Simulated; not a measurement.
# N2F4Sn4, a composed functional: a self-consistent calculation at fixed positions

Program: an electronic-structure code (development build), plane waves with its own PAW datasets. The cell is a known structure type with other elements put in, then strained and with its atoms displaced. It was generated, and needn't be a real material.

## Input

Lengths are in Å, energies in eV and positions fractional. Keys for the starting density, mixing and convergence are left out.

```yaml
crystal:
  lattice:
    - [4.716164, 4.345616, -0.024508]
    - [4.51964, -4.119405, 0.031529]
    - [0.689078, 0.051844, -5.092083]
  atoms:
    - { symbol: "N", position: [0.387398, 0.395682, 0.691043] }
    - { symbol: "N", position: [0.607642, 0.610019, 0.313179] }
    - { symbol: F, position: [0.852304, 0.498678, 0.815726] }
    - { symbol: F, position: [0.512816, 0.141345, 0.198155] }
    - { symbol: F, position: [0.151031, 0.50765, 0.189646] }
    - { symbol: F, position: [0.49821, 0.861966, 0.780097] }
    - { symbol: Sn, position: [0.27691, 0.710674, 0.506096] }
    - { symbol: Sn, position: [0.69044, 0.30291, 0.501967] }
    - { symbol: Sn, position: [0.218818, 0.215581, 0.975105] }
    - { symbol: Sn, position: [0.772805, 0.773611, 0.015588] }
kpoints:
  mp_grid: { grid: [3, 3, 4], shift: [0.0, 0.5, 0.5] }
magnetization:
  spin_polarized: false
scf:
  occupations: { method: fermi_dirac }
  lower_state_search: "off"
hamiltonian:
  pseudopotentials: { kind: paw }
  xc: { exchange: { rpbe: 0.86, b88: 0.14 }, correlation: lyp }
basis:
  ecutwfc: 420
```

## Result

- Free energy: -28139.4192 eV per cell, -2813.9419 eV per atom (its zero depends on the PAW datasets)
- Energy extrapolated to zero smearing: -28139.3137 eV per cell
- Valence electrons: 94
- k-points at the start of the run: 18
- Spin: not polarised

Electrons near each atom are the smooth valence density's integral over a sphere (radii in Å: N 1.02, F 0.96, Sn 1.40). The spheres may overlap, only waves up to 11 Å⁻¹ are summed, and the values aren't ionic charges.

| Atom | Electrons |
|---|---|
| N 1 | 4.85 |
| N 2 | 4.82 |
| F 3 | 6.71 |
| F 4 | 6.67 |
| F 5 | 6.69 |
| F 6 | 6.68 |
| Sn 7 | 12.07 |
| Sn 8 | 12.21 |
| Sn 9 | 12.18 |
| Sn 10 | 12.27 |

Long-wave Fourier components of the smooth valence density, as its integral over the cell times exp(-iG·r), in electrons:

| h k l | d, Å | Re | Im |
|---|---|---|---|
| 1 0 0 | 6.355 | -15.0 | -0.28 |
| 0 1 0 | 6.073 | -14.4 | 0.72 |
| 0 0 1 | 5.092 | 4.71 | 1.37 |
| 1 1 0 | 4.573 | -11.6 | 0.66 |
| 1 -1 0 | 4.229 | -4.21 | -2.21 |
| 1 0 1 | 4.189 | 9.93 | 0.83 |
| 0 1 1 | 4.062 | 7.10 | -0.46 |
| 1 0 -1 | 3.789 | 11.4 | 0.99 |
| 0 1 -1 | 3.760 | 10.4 | -0.94 |
| 1 1 1 | 3.652 | -29.0 | -2.09 |
| 1 -1 1 | 3.275 | 24.3 | 1.57 |
| 1 -1 -1 | 3.232 | 24.1 | 0.88 |
| 1 1 -1 | 3.198 | -48.6 | -0.58 |
| 2 0 0 | 3.178 | -20.9 | -4.48 |

This state isn't known to be the ground state.
